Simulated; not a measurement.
# Pd3Ti3Ge3In2Se4, a composed functional: a self-consistent calculation at fixed positions

Program: an electronic-structure code (development build), plane waves with its own PAW datasets. The cell is a stack of two films. It was generated, and needn't be a real material.

## Input

Lengths are in Å, energies in eV and positions fractional. Keys for the starting density, mixing and convergence are left out.

```yaml
crystal:
  lattice:
    - [6.760028, -0.007419, 0.004256]
    - [-3.167817, -5.731009, -0.003634]
    - [0.006218, 0.00282, 9.852423]
  atoms:
    - { symbol: Pd, position: [0.465232, 0.092454, 0.099235] }
    - { symbol: Pd, position: [0.206357, 0.551358, 0.100741] }
    - { symbol: Pd, position: [0.738565, 0.859532, 0.093193] }
    - { symbol: Ti, position: [0.444739, 0.400756, 0.285534] }
    - { symbol: Ti, position: [0.901656, 0.245001, 0.278418] }
    - { symbol: Ti, position: [0.124509, 0.863714, 0.282923] }
    - { symbol: Ge, position: [0.11189, 0.122549, 0.074104] }
    - { symbol: Ge, position: [0.813886, 0.504977, 0.117028] }
    - { symbol: Ge, position: [0.488011, 0.860181, 0.293476] }
    - { symbol: In, position: [0.488792, 0.093631, 0.848202] }
    - { symbol: In, position: [0.792622, 0.241594, 0.575713] }
    - { symbol: Se, position: [0.140417, 0.628887, 0.460532] }
    - { symbol: Se, position: [0.173822, 0.724374, 0.905433] }
    - { symbol: Se, position: [0.829996, 0.065027, 0.751001] }
    - { symbol: Se, position: [0.473411, 0.312585, 0.647371] }
kpoints:
  mp_grid: { grid: [3, 3, 2], shift: [0.5, 0.5, 0.5] }
magnetization:
  spin_polarized: false
scf:
  occupations: { method: fermi_dirac }
  lower_state_search: "off"
hamiltonian:
  pseudopotentials: { kind: paw }
  xc: { exchange: { pbe: 0.18, rpbe: 0.82 }, correlation: lda }
basis:
  ecutwfc: 420
```

## Result

- Free energy: -75048.1451 eV per cell, -5003.2097 eV per atom (its zero depends on the PAW datasets)
- Energy extrapolated to zero smearing: -75047.9579 eV per cell
- Valence electrons: 222
- k-points at the start of the run: 9
- Spin: not polarised

Electrons near each atom are the smooth valence density's integral over a sphere (radii in Å: Pd 1.40, Ti 1.40, Ge 1.40, In 1.40, Se 1.40). The spheres may overlap, only waves up to 11 Å⁻¹ are summed, and the values aren't ionic charges.

| Atom | Electrons |
|---|---|
| Pd 1 | 17.59 |
| Pd 2 | 17.54 |
| Pd 3 | 17.38 |
| Ti 4 | 10.54 |
| Ti 5 | 10.74 |
| Ti 6 | 10.95 |
| Ge 7 | 13.16 |
| Ge 8 | 13.03 |
| Ge 9 | 13.15 |
| In 10 | 11.74 |
| In 11 | 11.85 |
| Se 12 | 15.13 |
| Se 13 | 15.22 |
| Se 14 | 15.32 |
| Se 15 | 15.10 |

Long-wave Fourier components of the smooth valence density, as its integral over the cell times exp(-iG·r), in electrons:

| h k l | d, Å | Re | Im |
|---|---|---|---|
| 0 0 1 | 9.852 | 38.6 | -42.7 |
| 1 0 0 | 5.920 | -4.00 | -8.96 |
| 0 1 0 | 5.734 | 16.6 | -9.92 |
| 1 -1 0 | 5.726 | -43.4 | 1.99 |
| 1 0 1 | 5.076 | -12.7 | -11.5 |
| 1 0 -1 | 5.072 | 14.7 | -2.27 |
| 0 1 -1 | 4.957 | -2.88 | 3.34 |
| 0 1 1 | 4.955 | 40.5 | 24.0 |
| 1 -1 1 | 4.954 | 10.4 | -2.87 |
| 1 -1 -1 | 4.948 | -1.30 | -2.52 |
| 0 0 2 | 4.926 | -11.4 | -39.4 |
| 1 0 2 | 3.788 | 41.3 | -10.6 |
| 1 0 -2 | 3.785 | -7.12 | -21.7 |
| 0 1 -2 | 3.738 | 11.2 | 8.29 |

This state isn't known to be the ground state.
